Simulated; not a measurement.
# Se2SbCo2, r2SCAN: a self-consistent calculation at fixed positions

Program: an electronic-structure code (development build), plane waves with its own PAW datasets. The cell is a known structure type with other elements put in, at an estimated volume. It was generated, and needn't be a real material.

## Input

Lengths are in Å, energies in eV and positions fractional. Keys for the starting density, mixing and convergence are left out.

```yaml
crystal:
  lattice:
    - [0.0, 3.83296, 0.0]
    - [3.83296, 0.0, 0.0]
    - [1.91648, 1.91648, -6.63724]
  atoms:
    - { symbol: Se, position: [0.3474, 0.3474, 0.3052] }
    - { symbol: Se, position: [0.6526, 0.6526, 0.6948] }
    - { symbol: Sb, position: [0.0, 0.0, 0.0] }
    - { symbol: Co, position: [0.75, 0.25, 0.5] }
    - { symbol: Co, position: [0.25, 0.75, 0.5] }
kpoints:
  mp_grid: { grid: [5, 5, 3], shift: [0.5, 0.5, 0.5] }
magnetization:
  spin_polarized: false
scf:
  occupations: { method: fermi_dirac }
  lower_state_search: "off"
hamiltonian:
  pseudopotentials: { kind: paw }
  xc: r2scan
basis:
  ecutwfc: 500
```

## Result

- Free energy: -27717.2418 eV per cell, -5543.4484 eV per atom (its zero depends on the PAW datasets)
- Energy extrapolated to zero smearing: -27717.1519 eV per cell
- Valence electrons: 81
- k-points at the start of the run: 24
- Spin: not polarised

Electrons near each atom are the smooth valence density's integral over a sphere (radii in Å: Se 1.40, Sb 1.40, Co 1.39). The spheres may overlap, only waves up to 11 Å⁻¹ are summed, and the values aren't ionic charges.

| Atom | Electrons |
|---|---|
| Se 1 | 15.28 |
| Se 2 | 15.28 |
| Sb 3 | 12.80 |
| Co 4 | 17.04 |
| Co 5 | 17.04 |

Long-wave Fourier components of the smooth valence density, as its integral over the cell times exp(-iG·r), in electrons:

| h k l | d, Å | Re | Im |
|---|---|---|---|
| 0 0 1 | 6.637 | -28.4 | 0.00 |
| 0 1 0 | 3.683 | -3.79 | 0.00 |
| 0 1 1 | 3.683 | -3.79 | 0.00 |
| 1 0 0 | 3.683 | -3.79 | 0.00 |
| 1 0 1 | 3.683 | -3.79 | 0.00 |
| 0 0 2 | 3.319 | 18.3 | 0.00 |
| 0 1 2 | 2.897 | 29.0 | 0.00 |
| 0 1 -1 | 2.897 | 29.0 | 0.00 |
| 1 0 2 | 2.897 | 29.0 | 0.00 |
| 1 0 -1 | 2.897 | 29.0 | 0.00 |
| 1 1 1 | 2.710 | 4.37 | 0.00 |
| 1 -1 0 | 2.710 | 4.37 | 0.00 |
| 1 1 0 | 2.509 | 23.8 | 0.00 |
| 1 1 2 | 2.509 | 23.8 | 0.00 |

This state isn't known to be the ground state.
